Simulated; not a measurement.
# HfTa, a composed functional: a self-consistent calculation at fixed positions

Program: an electronic-structure code (development build), plane waves with its own PAW datasets. The cell is a known structure type with other elements put in, then strained and with its atoms displaced. It was generated, and needn't be a real material.

## Input

Lengths are in Å, energies in eV and positions fractional. Keys for the starting density, mixing and convergence are left out.

```yaml
crystal:
  lattice:
    - [3.344199, -0.002104, -0.013081]
    - [-0.002104, 3.317664, -0.002917]
    - [-0.013081, -0.002917, 3.304447]
  atoms:
    - { symbol: Hf, position: [0.530977, 0.394956, 0.542206] }
    - { symbol: Ta, position: [0.010016, 0.944416, 0.121392] }
kpoints:
  mp_grid: { grid: [5, 5, 5], shift: [0.0, 0.0, 0.0] }
magnetization:
  spin_polarized: false
scf:
  occupations: { method: tetrahedron }
  lower_state_search: "off"
hamiltonian:
  pseudopotentials: { kind: paw }
  xc: { exchange: r2scan, correlation: pbesol }
basis:
  ecutwfc: 500
```

## Result

- Free energy: -25700.3347 eV per cell, -12850.1674 eV per atom (its zero depends on the PAW datasets)
- Valence electrons: 39
- k-points at the start of the run: 63
- Spin: not polarised

Electrons near each atom are the smooth valence density's integral over a sphere (radii in Å: Hf 1.40, Ta 1.40). The spheres may overlap, only waves up to 11 Å⁻¹ are summed, and the values aren't ionic charges.

| Atom | Electrons |
|---|---|
| Hf 1 | 24.41 |
| Ta 2 | 11.44 |

Long-wave Fourier components of the smooth valence density, as its integral over the cell times exp(-iG·r), in electrons:

| h k l | d, Å | Re | Im |
|---|---|---|---|
| 1 0 0 | 3.344 | -10.9 | 3.16 |
| 0 1 0 | 3.318 | -7.74 | -8.90 |
| 0 0 1 | 3.304 | -12.6 | -0.27 |
| 1 0 -1 | 2.360 | 17.9 | 4.03 |
| 1 -1 0 | 2.357 | 13.7 | -12.7 |
| 1 1 0 | 2.354 | 17.3 | 7.76 |
| 0 1 -1 | 2.343 | 10.7 | 15.6 |
| 1 0 1 | 2.341 | 15.9 | -9.73 |
| 0 1 1 | 2.339 | 17.4 | 3.65 |
| 1 1 -1 | 1.923 | -7.02 | -5.02 |
| 1 -1 -1 | 1.923 | -6.67 | 7.43 |
| 1 -1 1 | 1.915 | -3.82 | 7.48 |
| 1 1 1 | 1.911 | -8.48 | -3.64 |
| 2 0 0 | 1.672 | 11.1 | -3.90 |

This state isn't known to be the ground state.
